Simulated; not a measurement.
# Cs2Cd2F8, a composed functional: a self-consistent calculation at fixed positions

Program: an electronic-structure code (development build), plane waves with its own PAW datasets. The cell is a slab in vacuum. It was generated, and needn't be a real material.

## Input

Lengths are in Å, energies in eV and positions fractional. Keys for the starting density, mixing and convergence are left out.

```yaml
crystal:
  lattice:
    - [4.42062, 0.0, 0.0]
    - [-0.001162, -6.294549, 0.0]
    - [0.0, 0.0, 24.44352233]
  atoms:
    - { symbol: Cs, position: [0.832017, 0.013815, 0.63829676] }
    - { symbol: Cs, position: [0.779833, 0.505696, 0.43662076] }
    - { symbol: Cd, position: [0.351136, 0.985471, 0.47681783] }
    - { symbol: Cd, position: [0.282155, 0.490708, 0.59145383] }
    - { symbol: F, position: [0.334011, 0.750615, 0.40674869] }
    - { symbol: F, position: [0.827103, 0.269305, 0.34774039] }
    - { symbol: F, position: [0.26806, 0.193095, 0.43305619] }
    - { symbol: F, position: [0.310363, 0.713926, 0.65225961] }
    - { symbol: F, position: [0.353768, 0.14588, 0.55687837] }
    - { symbol: F, position: [0.254327, 0.655899, 0.52273864] }
    - { symbol: F, position: [0.866306, 0.931189, 0.4826772] }
    - { symbol: F, position: [0.785387, 0.432865, 0.58776844] }
kpoints:
  mp_grid: { grid: [4, 3, 1], shift: [0.5, 0.0, 0.0] }
magnetization:
  spin_polarized: false
scf:
  occupations: { method: fermi_dirac, width: 0.013 }
  lower_state_search: "off"
hamiltonian:
  pseudopotentials: { kind: paw }
  xc:
    exchange: { pbe: { weight: 1.0, kappa: 1.011, mu: 0.2262 } }
    correlation: pbe
efield:
  axis: 3
  dipole_correction: true
  amplitude: 0.259
basis:
  ecutwfc: 420
```

## Result

- Free energy: -34366.1158 eV per cell, -2863.8430 eV per atom (its zero depends on the PAW datasets)
- Energy extrapolated to zero smearing: -34366.1034 eV per cell
- Valence electrons: 114
- k-points at the start of the run: 6
- Spin: not polarised

Electrons near each atom are the smooth valence density's integral over a sphere (radii in Å: Cs 1.40, Cd 1.40, F 0.96). The spheres may overlap, only waves up to 11 Å⁻¹ are summed, and the values aren't ionic charges.

| Atom | Electrons |
|---|---|
| Cs 1 | 6.70 |
| Cs 2 | 6.70 |
| Cd 3 | 19.22 |
| Cd 4 | 18.82 |
| F 5 | 6.57 |
| F 6 | 6.40 |
| F 7 | 6.78 |
| F 8 | 6.69 |
| F 9 | 6.66 |
| F 10 | 6.69 |
| F 11 | 6.65 |
| F 12 | 6.67 |

Long-wave Fourier components of the smooth valence density, as its integral over the cell times exp(-iG·r), in electrons:

| h k l | d, Å | Re | Im |
|---|---|---|---|
| 0 0 1 | 24.444 | -96.7 | 10.7 |
| 0 0 2 | 12.222 | 55.3 | -14.0 |
| 0 0 3 | 8.148 | -13.3 | 7.82 |
| 0 1 0 | 6.295 | 0.18 | 1.06 |
| 0 0 4 | 6.111 | -10.6 | 3.78 |
| 0 1 1 | 6.096 | -8.06 | -10.6 |
| 0 1 -1 | 6.096 | 3.12 | 7.74 |
| 0 1 2 | 5.596 | 12.8 | 20.2 |
| 0 1 -2 | 5.596 | 5.13 | -15.2 |
| 0 1 3 | 4.981 | -12.9 | -27.7 |
| 0 1 -3 | 4.981 | -23.3 | 19.4 |
| 0 0 5 | 4.889 | 13.7 | -14.5 |
| 1 0 0 | 4.421 | -11.0 | -31.7 |
| 0 1 4 | 4.385 | 13.3 | 30.4 |

This state isn't known to be the ground state.
